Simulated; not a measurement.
# Mg2P2Ba, r2SCAN: a self-consistent calculation at fixed positions

Program: an electronic-structure code (development build), plane waves with its own PAW datasets. The cell is a known structure type with other elements put in, at an estimated volume. It was generated, and needn't be a real material.

## Input

Lengths are in Å, energies in eV and positions fractional. Keys for the starting density, mixing and convergence are left out.

```yaml
crystal:
  lattice:
    - [2.224908, 3.853652, 0.0]
    - [-2.224908, 3.853652, 0.0]
    - [0.0, 0.0, 7.55629]
  atoms:
    - { symbol: Mg, position: [0.3333, 0.3334, 0.6247] }
    - { symbol: Mg, position: [0.6667, 0.6666, 0.3753] }
    - { symbol: P, position: [0.3333, 0.3334, 0.268] }
    - { symbol: P, position: [0.6667, 0.6666, 0.732] }
    - { symbol: Ba, position: [0.0, 0.0, 0.0] }
kpoints:
  mp_grid: { grid: [5, 5, 3], shift: [0.0, 0.0, 0.0] }
magnetization:
  spin_polarized: false
scf:
  occupations: { method: fermi_dirac }
  lower_state_search: "off"
hamiltonian:
  pseudopotentials: { kind: paw }
  xc: r2scan
basis:
  ecutwfc: 500
```

## Result

- Free energy: -11341.1754 eV per cell, -2268.2351 eV per atom (its zero depends on the PAW datasets)
- Energy extrapolated to zero smearing: -11341.1754 eV per cell
- Valence electrons: 40
- k-points at the start of the run: 24
- Spin: not polarised

Electrons near each atom are the smooth valence density's integral over a sphere (radii in Å: Mg 1.40, P 1.39, Ba 1.40). The spheres may overlap, only waves up to 11 Å⁻¹ are summed, and the values aren't ionic charges.

| Atom | Electrons |
|---|---|
| Mg 1 | 8.90 |
| Mg 2 | 8.90 |
| P 3 | 4.52 |
| P 4 | 4.52 |
| Ba 5 | 7.38 |

Long-wave Fourier components of the smooth valence density, as its integral over the cell times exp(-iG·r), in electrons:

| h k l | d, Å | Re | Im |
|---|---|---|---|
| 0 0 1 | 7.556 | -5.94 | 0.00 |
| 0 1 0 | 3.854 | -5.71 | 0.00 |
| 1 0 0 | 3.854 | -5.70 | 0.00 |
| 1 1 0 | 3.854 | -5.70 | 0.00 |
| 0 0 2 | 3.778 | -0.58 | 0.00 |
| 0 1 1 | 3.433 | 14.8 | 0.00 |
| 0 1 -1 | 3.433 | 4.93 | 0.00 |
| 1 0 1 | 3.433 | 14.8 | 0.00 |
| 1 0 -1 | 3.433 | 4.92 | 0.00 |
| 1 1 1 | 3.433 | 4.92 | 0.00 |
| 1 1 -1 | 3.433 | 14.8 | 0.00 |
| 0 1 2 | 2.698 | -7.11 | 0.00 |
| 0 1 -2 | 2.698 | 15.2 | 0.00 |
| 1 0 2 | 2.698 | -7.12 | 0.00 |

This state isn't known to be the ground state.
